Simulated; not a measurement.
# Rh10Hf6, a composed functional +U: a self-consistent calculation at fixed positions

Program: an electronic-structure code (development build), plane waves with its own PAW datasets. The cell is a crystal's, with a point defect. It was generated, and needn't be a real material.

## Input

Lengths are in Å, energies in eV and positions fractional. Keys for the starting density, mixing and convergence are left out.

```yaml
crystal:
  lattice:
    - [5.625285, -0.094775, 0.103395]
    - [-0.182247, 10.796354, 0.232034]
    - [0.078751, 0.091905, 4.169516]
  atoms:
    - { symbol: Rh, position: [0.305851, 0.383189, 0.491289] }
    - { symbol: Hf, position: [0.697752, 0.617388, 0.494408] }
    - { symbol: Rh, position: [0.803662, 0.116517, 0.490595] }
    - { symbol: Rh, position: [0.190604, 0.880945, 0.501606] }
    - { symbol: Hf, position: [0.999349, 0.9969, 0.005765] }
    - { symbol: Hf, position: [0.495962, 0.49829, 0.015972] }
    - { symbol: Hf, position: [0.354742, 0.135003, 0.495095] }
    - { symbol: Hf, position: [0.648604, 0.869935, 0.505242] }
    - { symbol: Hf, position: [0.865884, 0.374661, 0.495915] }
    - { symbol: Rh, position: [0.143776, 0.634356, 0.497649] }
    - { symbol: Rh, position: [0.999734, 0.499092, 0.994729] }
    - { symbol: Rh, position: [0.50385, 0.003313, 0.004772] }
    - { symbol: Rh, position: [0.116815, 0.224246, 0.010786] }
    - { symbol: Rh, position: [0.884891, 0.767955, 0.995174] }
    - { symbol: Rh, position: [0.615668, 0.272673, 0.004607] }
    - { symbol: Rh, position: [0.387926, 0.72295, 0.982877] }
kpoints:
  mp_grid: { grid: [3, 2, 4], shift: [0.5, 0.5, 0.5] }
magnetization:
  spin_polarized: false
scf:
  occupations: { method: fermi_dirac }
  lower_state_search: "off"
hamiltonian:
  pseudopotentials: { kind: paw }
  xc: { exchange: b88, correlation: none }
  hubbard:
    projectors: all-electron-ortho-atomic
    sites: [{ species: Rh, l: d, u_eff: 1.59 }]
basis:
  ecutwfc: 420
```

## Result

- Free energy: -157374.1439 eV per cell, -9835.8840 eV per atom (its zero depends on the PAW datasets)
- Energy extrapolated to zero smearing: -157373.9897 eV per cell
- Valence electrons: 326
- k-points at the start of the run: 12
- Spin: not polarised

Electrons near each atom are the smooth valence density's integral over a sphere (radii in Å: Rh 1.40, Hf 1.40). The spheres may overlap, only waves up to 11 Å⁻¹ are summed, and the values aren't ionic charges.

| Atom | Electrons |
|---|---|
| Rh 1 | 16.61 |
| Hf 2 | 24.46 |
| Rh 3 | 16.58 |
| Rh 4 | 16.51 |
| Hf 5 | 24.33 |
| Hf 6 | 24.49 |
| Hf 7 | 24.25 |
| Hf 8 | 24.27 |
| Hf 9 | 24.34 |
| Rh 10 | 16.48 |
| Rh 11 | 16.58 |
| Rh 12 | 16.56 |
| Rh 13 | 16.51 |
| Rh 14 | 16.52 |
| Rh 15 | 16.47 |
| Rh 16 | 16.45 |

Eigenvalues of the Hubbard occupation matrices (for one spin):

- Rh 1 4d: 0.80 0.81 0.83 0.87 0.88
- Rh 3 4d: 0.78 0.82 0.86 0.87 0.89
- Rh 4 4d: 0.79 0.81 0.85 0.87 0.89
- Rh 10 4d: 0.80 0.82 0.84 0.86 0.86
- Rh 11 4d: 0.77 0.82 0.86 0.86 0.88
- Rh 12 4d: 0.77 0.82 0.86 0.88 0.89
- Rh 13 4d: 0.79 0.82 0.83 0.88 0.89
- Rh 14 4d: 0.81 0.82 0.83 0.85 0.88
- Rh 15 4d: 0.80 0.81 0.84 0.88 0.89
- Rh 16 4d: 0.81 0.83 0.83 0.84 0.87

Long-wave Fourier components of the smooth valence density, as its integral over the cell times exp(-iG·r), in electrons:

| h k l | d, Å | Re | Im |
|---|---|---|---|
| 0 1 0 | 10.784 | -2.00 | -0.13 |
| 1 0 0 | 5.620 | -5.56 | 13.6 |
| 0 2 0 | 5.392 | 18.6 | -0.94 |
| 1 -1 0 | 5.057 | 15.3 | -4.65 |
| 1 1 0 | 4.914 | -7.28 | -11.5 |
| 0 0 1 | 4.164 | -14.9 | -5.05 |
| 1 -2 0 | 3.961 | 12.9 | -6.50 |
| 0 1 1 | 3.944 | -4.04 | 1.08 |
| 0 1 -1 | 3.828 | 5.47 | -1.54 |
| 1 2 0 | 3.825 | -10.6 | 11.3 |
| 0 3 0 | 3.595 | -1.88 | -0.68 |
| 1 0 1 | 3.409 | 4.83 | -10.9 |
| 0 2 1 | 3.369 | 14.2 | -4.28 |
| 1 0 -1 | 3.286 | 4.25 | -12.2 |

This state isn't known to be the ground state.
